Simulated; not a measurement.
# CeSi2Rh2, PBE: a self-consistent calculation at fixed positions

Program: an electronic-structure code (development build), plane waves with its own PAW datasets. The cell is a known structure type with other elements put in, then strained and with its atoms displaced. It was generated, and needn't be a real material.

## Input

Lengths are in Å, energies in eV and positions fractional. Keys for the starting density, mixing and convergence are left out.

```yaml
crystal:
  lattice:
    - [0.014876, 4.036336, -0.000249]
    - [4.031336, 0.014876, 5.8e-05]
    - [2.023035, 2.025912, -4.966317]
  atoms:
    - { symbol: Ce, position: [0.006455, 0.976935, 0.015287] }
    - { symbol: Si, position: [0.400556, 0.391483, 0.259157] }
    - { symbol: Si, position: [0.640143, 0.629231, 0.74674] }
    - { symbol: Rh, position: [0.736584, 0.261029, 0.495066] }
    - { symbol: Rh, position: [0.244102, 0.745614, 0.489145] }
kpoints:
  mp_grid: { grid: [5, 5, 4], shift: [0.5, 0.5, 0.0] }
magnetization:
  spin_polarized: false
scf:
  occupations: { method: gaussian, width: 0.0183 }
  lower_state_search: "off"
hamiltonian:
  pseudopotentials: { kind: paw }
  xc: pbe
basis:
  ecutwfc: 420
```

## Result

- Free energy: -20657.6250 eV per cell, -4131.5250 eV per atom (its zero depends on the PAW datasets)
- Energy extrapolated to zero smearing: -20657.6241 eV per cell
- Valence electrons: 54
- k-points at the start of the run: 51
- Spin: not polarised

Electrons near each atom are the smooth valence density's integral over a sphere (radii in Å: Ce 1.40, Si 1.40, Rh 1.40). The spheres may overlap, only waves up to 11 Å⁻¹ are summed, and the values aren't ionic charges.

| Atom | Electrons |
|---|---|
| Ce 1 | 9.39 |
| Si 2 | 4.25 |
| Si 3 | 3.93 |
| Rh 4 | 16.73 |
| Rh 5 | 16.72 |

Long-wave Fourier components of the smooth valence density, as its integral over the cell times exp(-iG·r), in electrons:

| h k l | d, Å | Re | Im |
|---|---|---|---|
| 0 0 1 | 4.966 | -20.4 | -2.20 |
| 1 0 1 | 3.740 | 4.04 | -0.49 |
| 1 0 0 | 3.739 | 3.08 | 0.04 |
| 0 1 0 | 3.735 | 2.35 | 1.12 |
| 0 1 1 | 3.735 | 5.65 | 0.58 |
| 1 1 1 | 2.863 | -14.6 | -2.27 |
| 1 -1 0 | 2.842 | -14.5 | -2.56 |
| 1 0 2 | 2.560 | 4.41 | -0.90 |
| 1 0 -1 | 2.560 | 4.94 | 0.08 |
| 0 1 -1 | 2.559 | 4.61 | 0.71 |
| 0 1 2 | 2.558 | 2.68 | -0.39 |
| 0 0 2 | 2.483 | 19.4 | 1.25 |
| 1 1 2 | 2.480 | 20.3 | 2.28 |
| 1 1 0 | 2.480 | 20.8 | 1.04 |

This state isn't known to be the ground state.
